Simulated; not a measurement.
# O4Na2Mn2, r2SCAN: a self-consistent calculation at fixed positions

Program: an electronic-structure code (development build), plane waves with its own PAW datasets. The cell matches entry 1527919 of the Crystallography Open Database, at 0.968 times its volume per atom.

## Input

Lengths are in Å, energies in eV and positions fractional. Keys for the starting density, mixing and convergence are left out.

```yaml
crystal:
  lattice:
    - [4.71886508, 0.0, 0.0]
    - [0.0, 2.82142625, 0.0]
    - [0.0, 0.0, 6.24235611]
  atoms:
    - { symbol: O, position: [0.25, 0.75, 0.875] }
    - { symbol: O, position: [0.75, 0.25, 0.125] }
    - { symbol: Na, position: [0.25, 0.25, 0.125] }
    - { symbol: Na, position: [0.75, 0.75, 0.875] }
    - { symbol: Mn, position: [0.25, 0.25, 0.625] }
    - { symbol: Mn, position: [0.75, 0.75, 0.375] }
    - { symbol: O, position: [0.25, 0.75, 0.375] }
    - { symbol: O, position: [0.75, 0.25, 0.625] }
kpoints:
  mp_grid: { grid: [4, 6, 3], shift: [0.5, 0.0, 0.0] }
magnetization:
  spin_polarized: true
scf:
  occupations: { method: fermi_dirac }
hamiltonian:
  pseudopotentials: { kind: paw }
  xc: r2scan
basis:
  ecutwfc: 500
```

## Result

- Free energy: -13062.8092 eV per cell, -1632.8512 eV per atom (its zero depends on the PAW datasets)
- Energy extrapolated to zero smearing: -13062.8003 eV per cell
- Valence electrons: 72
- k-points at the start of the run: 36 (the crystal's symmetry wasn't imposed)
- Spin: collinear
- Total spin moment of the cell: about 0.0 μB

Electrons near each atom are the smooth valence density's integral over a sphere (radii in Å: O 0.95, Na 1.40, Mn 1.40). The spheres may overlap, only waves up to 11 Å⁻¹ are summed, and the values aren't ionic charges. The spin moments are the program's own, from other spheres that don't overlap.

| Atom | Electrons | Spin moment, μB |
|---|---|---|
| O 1 | 5.64 | -0.07 |
| O 2 | 5.64 | 0.07 |
| Na 3 | 9.00 | 0.00 |
| Na 4 | 9.00 | 0.00 |
| Mn 5 | 14.26 | 3.56 |
| Mn 6 | 14.26 | -3.56 |
| O 7 | 5.68 | -0.11 |
| O 8 | 5.68 | 0.11 |

Long-wave Fourier components of the smooth valence density, as its integral over the cell times exp(-iG·r), in electrons:

| h k l | d, Å | Re | Im |
|---|---|---|---|
| 0 0 1 | 6.242 | -7.26 | 0.00 |
| 1 0 1 | 3.764 | 5.92 | 0.00 |
| 1 0 -1 | 3.764 | -5.92 | 0.00 |
| 1 0 2 | 2.603 | -15.0 | 0.00 |
| 1 0 -2 | 2.603 | 15.0 | 0.00 |
| 0 1 1 | 2.571 | 4.24 | 0.00 |
| 0 1 -1 | 2.571 | -4.24 | 0.00 |
| 1 1 0 | 2.422 | -14.7 | 0.00 |
| 1 -1 0 | 2.422 | 14.7 | 0.00 |
| 2 0 0 | 2.359 | -44.0 | 0.00 |
| 1 1 1 | 2.258 | 3.67 | 0.00 |
| 1 1 -1 | 2.258 | 3.67 | 0.00 |
| 1 -1 1 | 2.258 | -3.67 | 0.00 |
| 1 -1 -1 | 2.258 | -3.67 | 0.00 |

This state isn't known to be the ground state.
